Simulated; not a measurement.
# K2O4Cr2, r2SCAN: a self-consistent calculation at fixed positions

Program: an electronic-structure code (development build), plane waves with its own PAW datasets. The cell matches entry 1534559 of the Crystallography Open Database, at 0.990 times its volume per atom.

## Input

Lengths are in Å, energies in eV and positions fractional. Keys for the starting density, mixing and convergence are left out.

```yaml
crystal:
  lattice:
    - [1.51697122, 0.87582734, 5.94389572]
    - [-1.51697122, 0.87582734, 5.94389572]
    - [0.0, -3.50330936, 11.88779144]
  atoms:
    - { symbol: K, position: [0.0, 0.0, 0.0] }
    - { symbol: K, position: [0.0, 0.0, 0.5] }
    - { symbol: O, position: [0.2241, 0.2241, 0.11205] }
    - { symbol: O, position: [0.2241, 0.2241, 0.61205] }
    - { symbol: O, position: [0.7759, 0.7759, 0.38795] }
    - { symbol: O, position: [0.7759, 0.7759, 0.88795] }
    - { symbol: Cr, position: [0.5, 0.5, 0.25] }
    - { symbol: Cr, position: [0.5, 0.5, 0.75] }
kpoints:
  mp_grid: { grid: [7, 7, 4], shift: [0.0, 0.0, 0.0] }
magnetization:
  spin_polarized: true
scf:
  occupations: { method: tetrahedron }
hamiltonian:
  pseudopotentials: { kind: paw }
  xc: r2scan
basis:
  ecutwfc: 500
```

## Result

- Free energy: -12131.4964 eV per cell, -1516.4371 eV per atom (its zero depends on the PAW datasets)
- Valence electrons: 70
- k-points at the start of the run: 99 (the crystal's symmetry wasn't imposed)
- Spin: collinear
- Total spin moment of the cell: about 0.0 μB

Electrons near each atom are the smooth valence density's integral over a sphere (radii in Å: K 1.40, O 0.95, Cr 1.40). The spheres may overlap, only waves up to 11 Å⁻¹ are summed, and the values aren't ionic charges. The spin moments are the program's own, from other spheres that don't overlap.

| Atom | Electrons | Spin moment, μB |
|---|---|---|
| K 1 | 7.99 | 0.00 |
| K 2 | 7.99 | 0.00 |
| O 3 | 5.76 | -0.01 |
| O 4 | 5.76 | 0.01 |
| O 5 | 5.76 | -0.01 |
| O 6 | 5.76 | 0.01 |
| Cr 7 | 13.84 | -2.44 |
| Cr 8 | 13.84 | 2.44 |

Long-wave Fourier components of the smooth valence density, as its integral over the cell times exp(-iG·r), in electrons:

| h k l | d, Å | Re | Im |
|---|---|---|---|
| 1 1 2 | 5.944 | -20.4 | 0.00 |
| 2 2 4 | 2.972 | 18.0 | 0.00 |
| 0 0 2 | 2.599 | -5.45 | 0.00 |
| 0 1 0 | 2.599 | -5.44 | 0.00 |
| 1 0 0 | 2.599 | -5.44 | 0.00 |
| 1 1 0 | 2.520 | 9.74 | 0.00 |
| 0 1 2 | 2.520 | 9.73 | 0.00 |
| 1 0 2 | 2.520 | 9.73 | 0.00 |
| 1 1 4 | 2.264 | 33.7 | 0.00 |
| 1 2 2 | 2.264 | 33.7 | 0.00 |
| 2 1 2 | 2.264 | 33.7 | 0.00 |
| 2 2 2 | 2.115 | 1.87 | 0.00 |
| 1 2 4 | 2.115 | 1.88 | 0.00 |
| 2 1 4 | 2.115 | 1.88 | 0.00 |

This state isn't known to be the ground state.
